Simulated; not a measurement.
# Cu2Ir4S8, PBE: a self-consistent calculation at fixed positions

Program: an electronic-structure code (development build), plane waves with its own PAW datasets. The cell is strained, with displaced atoms. It was generated, and needn't be a real material.

## Input

Lengths are in Å, energies in eV and positions fractional. Keys for the starting density, mixing and convergence are left out.

```yaml
crystal:
  lattice:
    - [0.141529, 5.249437, 4.964498]
    - [5.044252, 0.209025, 4.897002]
    - [5.030305, 5.167995, 0.222972]
  atoms:
    - { symbol: Cu, position: [0.022215, 0.00639, 0.988468] }
    - { symbol: Cu, position: [0.251178, 0.245056, 0.268976] }
    - { symbol: Ir, position: [0.68171, 0.635839, 0.579583] }
    - { symbol: Ir, position: [0.086156, 0.63192, 0.625899] }
    - { symbol: Ir, position: [0.634708, 0.578905, 0.106858] }
    - { symbol: Ir, position: [0.630867, 0.163945, 0.583086] }
    - { symbol: S, position: [0.362972, 0.401546, 0.376489] }
    - { symbol: S, position: [0.418639, 0.867356, 0.857082] }
    - { symbol: S, position: [0.395605, 0.362923, 0.898385] }
    - { symbol: S, position: [0.897675, 0.365819, 0.86112] }
    - { symbol: S, position: [0.838384, 0.395383, 0.375797] }
    - { symbol: S, position: [0.862435, 0.878345, 0.898629] }
    - { symbol: S, position: [0.322269, 0.872487, 0.400556] }
    - { symbol: S, position: [0.829628, 0.888953, 0.390847] }
kpoints:
  mp_grid: { grid: [3, 3, 3], shift: [0.0, 0.0, 0.0] }
magnetization:
  spin_polarized: false
scf:
  occupations: { method: fermi_dirac }
  lower_state_search: "off"
hamiltonian:
  pseudopotentials: { kind: paw }
  xc: pbe
basis:
  ecutwfc: 420
```

## Result

- Free energy: -68207.5450 eV per cell, -4871.9675 eV per atom (its zero depends on the PAW datasets)
- Energy extrapolated to zero smearing: -68207.4273 eV per cell
- Valence electrons: 154
- k-points at the start of the run: 14
- Spin: not polarised

Electrons near each atom are the smooth valence density's integral over a sphere (radii in Å: Cu 1.40, Ir 1.40, S 1.32). The spheres may overlap, only waves up to 11 Å⁻¹ are summed, and the values aren't ionic charges.

| Atom | Electrons |
|---|---|
| Cu 1 | 19.11 |
| Cu 2 | 19.12 |
| Ir 3 | 16.38 |
| Ir 4 | 16.12 |
| Ir 5 | 16.16 |
| Ir 6 | 16.17 |
| S 7 | 5.68 |
| S 8 | 5.46 |
| S 9 | 5.36 |
| S 10 | 5.90 |
| S 11 | 5.82 |
| S 12 | 5.26 |
| S 13 | 5.41 |
| S 14 | 6.10 |

Long-wave Fourier components of the smooth valence density, as its integral over the cell times exp(-iG·r), in electrons:

| h k l | d, Å | Re | Im |
|---|---|---|---|
| 1 1 1 | 5.947 | 5.47 | -11.4 |
| 1 0 0 | 5.725 | 2.64 | 8.71 |
| 0 1 0 | 5.627 | -6.73 | -1.64 |
| 0 0 1 | 5.597 | -9.15 | -0.08 |
| 1 0 1 | 5.096 | -2.41 | 1.33 |
| 0 1 1 | 4.963 | -3.06 | 1.14 |
| 1 1 0 | 4.811 | -1.60 | -2.31 |
| 2 1 1 | 3.604 | 32.2 | -0.54 |
| 1 1 2 | 3.599 | 31.8 | -2.61 |
| 1 -1 0 | 3.514 | 30.6 | -13.7 |
| 1 2 1 | 3.509 | 29.1 | 10.2 |
| 1 0 -1 | 3.403 | 27.8 | -11.3 |
| 0 1 -1 | 3.402 | 31.2 | -2.19 |
| 2 1 2 | 3.132 | 28.3 | -28.3 |

This state isn't known to be the ground state.
